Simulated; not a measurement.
# Ho4P4, PBE: a self-consistent calculation at fixed positions

Program: an electronic-structure code (development build), plane waves with its own PAW datasets. The cell is strained, with displaced atoms. It was generated, and needn't be a real material.

## Input

Lengths are in Å, energies in eV and positions fractional. Keys for the starting density, mixing and convergence are left out.

```yaml
crystal:
  lattice:
    - [-2.893698, 2.664054, 5.650338]
    - [2.884905, -2.828106, 5.727968]
    - [2.914169, 2.770947, -0.043211]
  atoms:
    - { symbol: Ho, position: [0.98956, 0.007824, 0.998152] }
    - { symbol: Ho, position: [0.000502, 0.513862, 0.510956] }
    - { symbol: Ho, position: [0.495933, 0.006648, 0.505342] }
    - { symbol: Ho, position: [0.497939, 0.497645, 0.986885] }
    - { symbol: P, position: [0.243408, 0.247869, 0.01179] }
    - { symbol: P, position: [0.244664, 0.756846, 0.481563] }
    - { symbol: P, position: [0.728633, 0.241106, 0.482637] }
    - { symbol: P, position: [0.74754, 0.741468, 0.004311] }
kpoints:
  mp_grid: { grid: [3, 3, 5], shift: [0.5, 0.5, 0.5] }
magnetization:
  spin_polarized: false
scf:
  occupations: { method: fermi_dirac }
  lower_state_search: "off"
hamiltonian:
  pseudopotentials: { kind: paw }
  xc: pbe
basis:
  ecutwfc: 420
```

## Result

- Free energy: -48301.2654 eV per cell, -6037.6582 eV per atom (its zero depends on the PAW datasets)
- Energy extrapolated to zero smearing: -48299.9523 eV per cell
- Valence electrons: 104
- k-points at the start of the run: 23
- Spin: not polarised

Electrons near each atom are the smooth valence density's integral over a sphere (radii in Å: Ho 1.40, P 1.39). The spheres may overlap, only waves up to 11 Å⁻¹ are summed, and the values aren't ionic charges.

| Atom | Electrons |
|---|---|
| Ho 1 | 18.94 |
| Ho 2 | 18.93 |
| Ho 3 | 18.97 |
| Ho 4 | 18.94 |
| P 5 | 4.55 |
| P 6 | 4.55 |
| P 7 | 4.59 |
| P 8 | 4.56 |

Long-wave Fourier components of the smooth valence density, as its integral over the cell times exp(-iG·r), in electrons:

| h k l | d, Å | Re | Im |
|---|---|---|---|
| 0 1 0 | 6.585 | 0.29 | -0.35 |
| 1 0 0 | 6.461 | -0.35 | 0.41 |
| 1 1 0 | 5.687 | 0.01 | 2.96 |
| 0 0 1 | 4.015 | 0.02 | 2.15 |
| 1 -1 0 | 3.980 | 0.00 | -1.12 |
| 1 0 -1 | 3.496 | 0.49 | 1.75 |
| 0 1 1 | 3.474 | -0.54 | -3.21 |
| 1 2 0 | 3.450 | 0.67 | -2.79 |
| 2 1 0 | 3.397 | -0.72 | 1.99 |
| 0 1 -1 | 3.385 | -0.24 | -0.01 |
| 1 0 1 | 3.331 | 0.23 | 0.70 |
| 1 1 -1 | 3.315 | 48.8 | -1.20 |
| 0 2 0 | 3.292 | 48.3 | -5.07 |
| 1 1 1 | 3.246 | 48.2 | -1.95 |

This state isn't known to be the ground state.
